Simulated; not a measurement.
# Se4Sb4Ca4, RPBE: a self-consistent calculation at fixed positions

Program: an electronic-structure code (development build), plane waves with its own PAW datasets. The cell is a known structure type with other elements put in, then strained and with its atoms displaced. It was generated, and needn't be a real material.

## Input

Lengths are in Å, energies in eV and positions fractional. Keys for the starting density, mixing and convergence are left out.

```yaml
crystal:
  lattice:
    - [8.128397, 0.000815, -0.007712]
    - [0.00097, 9.732032, -0.001868]
    - [-0.003779, -0.000769, 3.984023]
  atoms:
    - { symbol: Se, position: [0.839537, 0.053355, 0.244954] }
    - { symbol: Se, position: [0.164082, 0.945062, 0.69442] }
    - { symbol: Se, position: [0.326767, 0.422348, 0.284267] }
    - { symbol: Se, position: [0.671427, 0.55308, 0.740803] }
    - { symbol: Sb, position: [0.128539, 0.123236, 0.289246] }
    - { symbol: Sb, position: [0.873, 0.862928, 0.741529] }
    - { symbol: Sb, position: [0.62989, 0.36829, 0.223243] }
    - { symbol: Sb, position: [0.384288, 0.638644, 0.747555] }
    - { symbol: Ca, position: [0.513917, 0.819496, 0.262248] }
    - { symbol: Ca, position: [0.460369, 0.158987, 0.712662] }
    - { symbol: Ca, position: [0.022943, 0.661152, 0.217499] }
    - { symbol: Ca, position: [0.981289, 0.329937, 0.732564] }
kpoints:
  mp_grid: { grid: [3, 2, 5], shift: [0.5, 0.0, 0.5] }
magnetization:
  spin_polarized: false
scf:
  occupations: { method: fermi_dirac }
  lower_state_search: "off"
hamiltonian:
  pseudopotentials: { kind: paw }
  xc: rpbe
basis:
  ecutwfc: 420
```

## Result

- Free energy: -55158.3885 eV per cell, -4596.5324 eV per atom (its zero depends on the PAW datasets)
- Energy extrapolated to zero smearing: -55158.2798 eV per cell
- Valence electrons: 164
- k-points at the start of the run: 16
- Spin: not polarised

Electrons near each atom are the smooth valence density's integral over a sphere (radii in Å: Se 1.40, Sb 1.40, Ca 1.40). The spheres may overlap, only waves up to 11 Å⁻¹ are summed, and the values aren't ionic charges.

| Atom | Electrons |
|---|---|
| Se 1 | 15.14 |
| Se 2 | 15.25 |
| Se 3 | 15.03 |
| Se 4 | 15.14 |
| Sb 5 | 13.39 |
| Sb 6 | 13.23 |
| Sb 7 | 13.21 |
| Sb 8 | 13.26 |
| Ca 9 | 8.50 |
| Ca 10 | 8.42 |
| Ca 11 | 8.41 |
| Ca 12 | 8.41 |

Long-wave Fourier components of the smooth valence density, as its integral over the cell times exp(-iG·r), in electrons:

| h k l | d, Å | Re | Im |
|---|---|---|---|
| 0 1 0 | 9.732 | 1.07 | -0.43 |
| 1 0 0 | 8.128 | 1.19 | -1.17 |
| 1 1 0 | 6.239 | 32.5 | -3.34 |
| 1 -1 0 | 6.238 | 37.5 | -2.49 |
| 0 2 0 | 4.866 | 19.0 | 1.54 |
| 1 2 0 | 4.175 | -0.66 | 1.87 |
| 1 -2 0 | 4.175 | 8.60 | 2.18 |
| 2 0 0 | 4.064 | 0.12 | 1.93 |
| 0 0 1 | 3.984 | -10.5 | -0.14 |
| 2 1 0 | 3.751 | -8.15 | 5.36 |
| 2 -1 0 | 3.750 | 9.56 | -1.07 |
| 0 1 -1 | 3.688 | 20.4 | 2.91 |
| 0 1 1 | 3.687 | -30.8 | 1.01 |
| 1 0 -1 | 3.580 | -0.01 | 9.25 |

This state isn't known to be the ground state.
